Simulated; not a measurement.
# Li2Er2Ti2O8, r2SCAN: a self-consistent calculation at fixed positions

Program: an electronic-structure code (development build), plane waves with its own PAW datasets. The cell is a known structure type with other elements put in, at an estimated volume. It was generated, and needn't be a real material.

## Input

Lengths are in Å, energies in eV and positions fractional. Keys for the starting density, mixing and convergence are left out.

```yaml
crystal:
  lattice:
    - [3.707846, 0.0, 0.0]
    - [0.0, 3.707846, 0.0]
    - [0.0, 0.0, 11.878023]
  atoms:
    - { symbol: Li, position: [0.0, 0.0, 0.0] }
    - { symbol: Li, position: [0.5, 0.5, 0.0] }
    - { symbol: Er, position: [0.0, 0.5, 0.3802] }
    - { symbol: Er, position: [0.5, 0.0, 0.6198] }
    - { symbol: Ti, position: [0.0, 0.5, 0.795] }
    - { symbol: Ti, position: [0.5, 0.0, 0.205] }
    - { symbol: O, position: [0.0, 0.0, 0.757] }
    - { symbol: O, position: [0.5, 0.5, 0.757] }
    - { symbol: O, position: [0.5, 0.5, 0.243] }
    - { symbol: O, position: [0.0, 0.0, 0.243] }
    - { symbol: O, position: [0.0, 0.5, 0.582] }
    - { symbol: O, position: [0.5, 0.0, 0.418] }
    - { symbol: O, position: [0.0, 0.5, 0.941] }
    - { symbol: O, position: [0.5, 0.0, 0.059] }
kpoints:
  mp_grid: { grid: [5, 5, 2], shift: [0.5, 0.5, 0.0] }
magnetization:
  spin_polarized: false
scf:
  occupations: { method: gaussian, width: 0.0292 }
  lower_state_search: standard
hamiltonian:
  pseudopotentials: { kind: paw }
  xc: r2scan
basis:
  ecutwfc: 500
```

## Result

- Free energy: -34183.1761 eV per cell, -2441.6554 eV per atom (its zero depends on the PAW datasets)
- Energy extrapolated to zero smearing: -34183.1630 eV per cell
- Valence electrons: 122
- k-points at the start of the run: 26 (the crystal's symmetry wasn't imposed)
- Spin: not polarised

Electrons near each atom are the smooth valence density's integral over a sphere (radii in Å: Li 1.40, Er 1.40, Ti 1.40, O 0.95). The spheres may overlap, only waves up to 11 Å⁻¹ are summed, and the values aren't ionic charges.

| Atom | Electrons |
|---|---|
| Li 1 | 3.57 |
| Li 2 | 3.57 |
| Er 3 | 19.77 |
| Er 4 | 19.77 |
| Ti 5 | 12.51 |
| Ti 6 | 12.51 |
| O 7 | 5.81 |
| O 8 | 5.81 |
| O 9 | 5.81 |
| O 10 | 5.81 |
| O 11 | 5.60 |
| O 12 | 5.60 |
| O 13 | 5.82 |
| O 14 | 5.82 |

Long-wave Fourier components of the smooth valence density, as its integral over the cell times exp(-iG·r), in electrons:

| h k l | d, Å | Re | Im |
|---|---|---|---|
| 0 0 1 | 11.878 | -17.1 | 0.00 |
| 0 0 2 | 5.939 | -17.9 | 0.00 |
| 0 0 3 | 3.959 | 14.3 | 0.00 |
| 0 1 1 | 3.539 | 0.00 | -2.21 |
| 0 1 -1 | 3.539 | 0.00 | 2.21 |
| 1 0 1 | 3.539 | 0.00 | 2.21 |
| 1 0 -1 | 3.539 | 0.00 | -2.21 |
| 0 1 2 | 3.145 | 0.00 | -36.0 |
| 0 1 -2 | 3.145 | 0.00 | 36.0 |
| 1 0 2 | 3.145 | 0.00 | 36.0 |
| 1 0 -2 | 3.145 | 0.00 | -36.0 |
| 0 0 4 | 2.970 | -4.24 | 0.00 |
| 0 1 3 | 2.706 | 0.00 | 13.4 |
| 0 1 -3 | 2.706 | 0.00 | -13.4 |

This state isn't known to be the ground state.
